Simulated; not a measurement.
# SbSc2H, r2SCAN: a self-consistent calculation at fixed positions

Program: an electronic-structure code (development build), plane waves with its own PAW datasets. The cell is a known structure type with other elements put in, then strained and with its atoms displaced. It was generated, and needn't be a real material.

## Input

Lengths are in Å, energies in eV and positions fractional. Keys for the starting density, mixing and convergence are left out.

```yaml
crystal:
  lattice:
    - [3.907228, 0.057856, -0.062926]
    - [-1.903509, 3.23574, 0.066954]
    - [-0.128126, -2.114752, 5.807394]
  atoms:
    - { symbol: Sb, position: [0.953587, 0.965053, 0.022189] }
    - { symbol: Sc, position: [0.62287, 0.189666, 0.777043] }
    - { symbol: Sc, position: [0.432356, 0.838735, 0.234205] }
    - { symbol: H, position: [0.509394, 0.977241, 0.462153] }
kpoints:
  mp_grid: { grid: [5, 6, 3], shift: [0.5, 0.5, 0.5] }
magnetization:
  spin_polarized: false
scf:
  occupations: { method: gaussian, width: 0.0151 }
  lower_state_search: "off"
hamiltonian:
  pseudopotentials: { kind: paw }
  xc: r2scan
basis:
  ecutwfc: 500
```

## Result

- Free energy: -10793.4696 eV per cell, -2698.3674 eV per atom (its zero depends on the PAW datasets)
- Energy extrapolated to zero smearing: -10793.4693 eV per cell
- Valence electrons: 38
- k-points at the start of the run: 45
- Spin: not polarised

Electrons near each atom are the smooth valence density's integral over a sphere (radii in Å: Sb 1.40, Sc 1.40, H 0.66). The spheres may overlap, only waves up to 11 Å⁻¹ are summed, and the values aren't ionic charges.

| Atom | Electrons |
|---|---|
| Sb 1 | 13.86 |
| Sc 2 | 9.81 |
| Sc 3 | 10.38 |
| H 4 | 0.97 |

Long-wave Fourier components of the smooth valence density, as its integral over the cell times exp(-iG·r), in electrons:

| h k l | d, Å | Re | Im |
|---|---|---|---|
| 0 0 1 | 5.828 | 14.3 | -2.12 |
| 1 0 0 | 3.324 | -2.70 | 4.80 |
| 1 -1 0 | 3.272 | -3.08 | 1.90 |
| 0 1 -1 | 3.195 | -2.97 | 4.03 |
| 1 0 -1 | 3.184 | 15.2 | 2.89 |
| 0 1 0 | 3.079 | 15.5 | 1.70 |
| 1 -1 1 | 3.053 | 14.4 | -1.05 |
| 0 0 2 | 2.914 | -2.57 | -1.26 |
| 1 -1 -1 | 2.688 | 1.67 | 1.71 |
| 1 0 1 | 2.660 | 1.13 | 2.96 |
| 0 1 -2 | 2.587 | 0.01 | 3.64 |
| 1 0 -2 | 2.457 | 15.5 | 3.28 |
| 0 1 1 | 2.412 | 16.2 | -0.88 |
| 1 -1 2 | 2.357 | 15.8 | -3.10 |

This state isn't known to be the ground state.
